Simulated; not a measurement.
# Gd3Nd3Br3, a composed functional: a self-consistent calculation at fixed positions

Program: an electronic-structure code (development build), plane waves with its own PAW datasets. The cell is a known structure type with other elements put in, at an estimated volume. It was generated, and needn't be a real material.

## Input

Lengths are in Å, energies in eV and positions fractional. Keys for the starting density, mixing and convergence are left out.

```yaml
crystal:
  lattice:
    - [5.373699, 9.307514, 0.0]
    - [-5.373699, 9.307514, 0.0]
    - [0.0, 0.0, 4.183047]
  atoms:
    - { symbol: Gd, position: [0.814, 0.365, 0.5] }
    - { symbol: Gd, position: [0.365, 0.821, 0.5] }
    - { symbol: Gd, position: [0.821, 0.814, 0.5] }
    - { symbol: Nd, position: [0.184, 0.184, 0.5] }
    - { symbol: Nd, position: [0.184, 0.632, 0.5] }
    - { symbol: Nd, position: [0.632, 0.184, 0.5] }
    - { symbol: Br, position: [0.517, 0.981, 0.0] }
    - { symbol: Br, position: [0.981, 0.502, 0.0] }
    - { symbol: Br, position: [0.502, 0.517, 0.0] }
kpoints:
  mp_grid: { grid: [2, 2, 4], shift: [0.0, 0.0, 0.0] }
magnetization:
  spin_polarized: false
scf:
  occupations: { method: gaussian, width: 0.0301 }
  lower_state_search: standard
hamiltonian:
  pseudopotentials: { kind: paw }
  xc: { exchange: r2scan, correlation: pbesol }
basis:
  ecutwfc: 500
```

## Result

- Free energy: -58503.9513 eV per cell, -6500.4390 eV per atom (its zero depends on the PAW datasets)
- Energy extrapolated to zero smearing: -58503.9447 eV per cell
- Valence electrons: 117
- k-points at the start of the run: 12 (the crystal's symmetry wasn't imposed)
- Spin: not polarised

Electrons near each atom are the smooth valence density's integral over a sphere (radii in Å: Gd 1.40, Nd 1.40, Br 1.40). The spheres may overlap, only waves up to 11 Å⁻¹ are summed, and the values aren't ionic charges.

| Atom | Electrons |
|---|---|
| Gd 1 | 15.81 |
| Gd 2 | 15.81 |
| Gd 3 | 15.81 |
| Nd 4 | 11.51 |
| Nd 5 | 11.51 |
| Nd 6 | 11.51 |
| Br 7 | 6.06 |
| Br 8 | 6.06 |
| Br 9 | 6.06 |

Long-wave Fourier components of the smooth valence density, as its integral over the cell times exp(-iG·r), in electrons:

| h k l | d, Å | Re | Im |
|---|---|---|---|
| 0 1 0 | 9.307 | -1.86 | 5.54 |
| 1 0 0 | 9.307 | -1.86 | 5.54 |
| 1 1 0 | 9.307 | -1.86 | -5.54 |
| 1 -1 0 | 5.374 | -27.9 | -0.32 |
| 1 2 0 | 5.374 | -27.9 | -0.32 |
| 2 1 0 | 5.374 | -27.9 | 0.32 |
| 0 2 0 | 4.654 | -19.7 | 10.6 |
| 2 0 0 | 4.654 | -19.7 | 10.6 |
| 2 2 0 | 4.654 | -19.7 | -10.6 |
| 0 0 1 | 4.183 | -52.7 | 0.00 |
| 0 1 1 | 3.815 | -6.93 | -3.23 |
| 0 1 -1 | 3.815 | -6.94 | -3.22 |
| 1 0 1 | 3.815 | -6.93 | -3.23 |
| 1 0 -1 | 3.815 | -6.94 | -3.22 |

This state isn't known to be the ground state.
